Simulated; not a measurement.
# Bi, a composed functional: a self-consistent calculation at fixed positions

Program: an electronic-structure code (development build), plane waves with its own PAW datasets. The cell is a known structure type with other elements put in, at an estimated volume. It was generated, and needn't be a real material.

## Input

Lengths are in Å, energies in eV and positions fractional. Keys for the starting density, mixing and convergence are left out.

```yaml
crystal:
  lattice:
    - [0.0, 2.492493, 2.492493]
    - [2.492493, 0.0, 2.492493]
    - [2.492493, 2.492493, 0.0]
  atoms:
    - { symbol: Bi, position: [0.0, 0.0, 0.0] }
kpoints:
  mp_grid: { grid: [6, 6, 6], shift: [0.0, 0.0, 0.0] }
magnetization:
  spin_polarized: false
scf:
  occupations: { method: fermi_dirac }
  lower_state_search: "off"
hamiltonian:
  pseudopotentials: { kind: paw }
  xc:
    exchange: { pbe: { weight: 1.0, kappa: 0.573, mu: 0.2363 } }
    correlation: lda
basis:
  ecutwfc: 420
```

## Result

- Free energy: -12509.9505 eV per cell, -12509.9505 eV per atom (its zero depends on the PAW datasets)
- Energy extrapolated to zero smearing: -12509.9374 eV per cell
- Valence electrons: 15
- k-points at the start of the run: 16
- Spin: not polarised

Electrons near each atom are the smooth valence density's integral over a sphere (radii in Å: Bi 1.40). The spheres may overlap, only waves up to 11 Å⁻¹ are summed, and the values aren't ionic charges.

| Atom | Electrons |
|---|---|
| Bi 1 | 12.79 |

Long-wave Fourier components of the smooth valence density, as its integral over the cell times exp(-iG·r), in electrons:

| h k l | d, Å | Re | Im |
|---|---|---|---|
| 0 0 1 | 2.878 | 7.52 | 0.00 |
| 0 1 0 | 2.878 | 7.52 | 0.00 |
| 1 0 0 | 2.878 | 7.52 | 0.00 |
| 1 1 1 | 2.878 | 7.52 | 0.00 |
| 0 1 1 | 2.493 | 6.26 | 0.00 |
| 1 0 1 | 2.493 | 6.26 | 0.00 |
| 1 1 0 | 2.493 | 6.26 | 0.00 |
| 0 1 -1 | 1.762 | 3.37 | 0.00 |
| 1 0 -1 | 1.762 | 3.37 | 0.00 |
| 1 1 2 | 1.762 | 3.37 | 0.00 |
| 1 2 1 | 1.762 | 3.37 | 0.00 |
| 1 -1 0 | 1.762 | 3.37 | 0.00 |
| 2 1 1 | 1.762 | 3.37 | 0.00 |
| 0 1 2 | 1.503 | 2.20 | 0.00 |

This state isn't known to be the ground state.
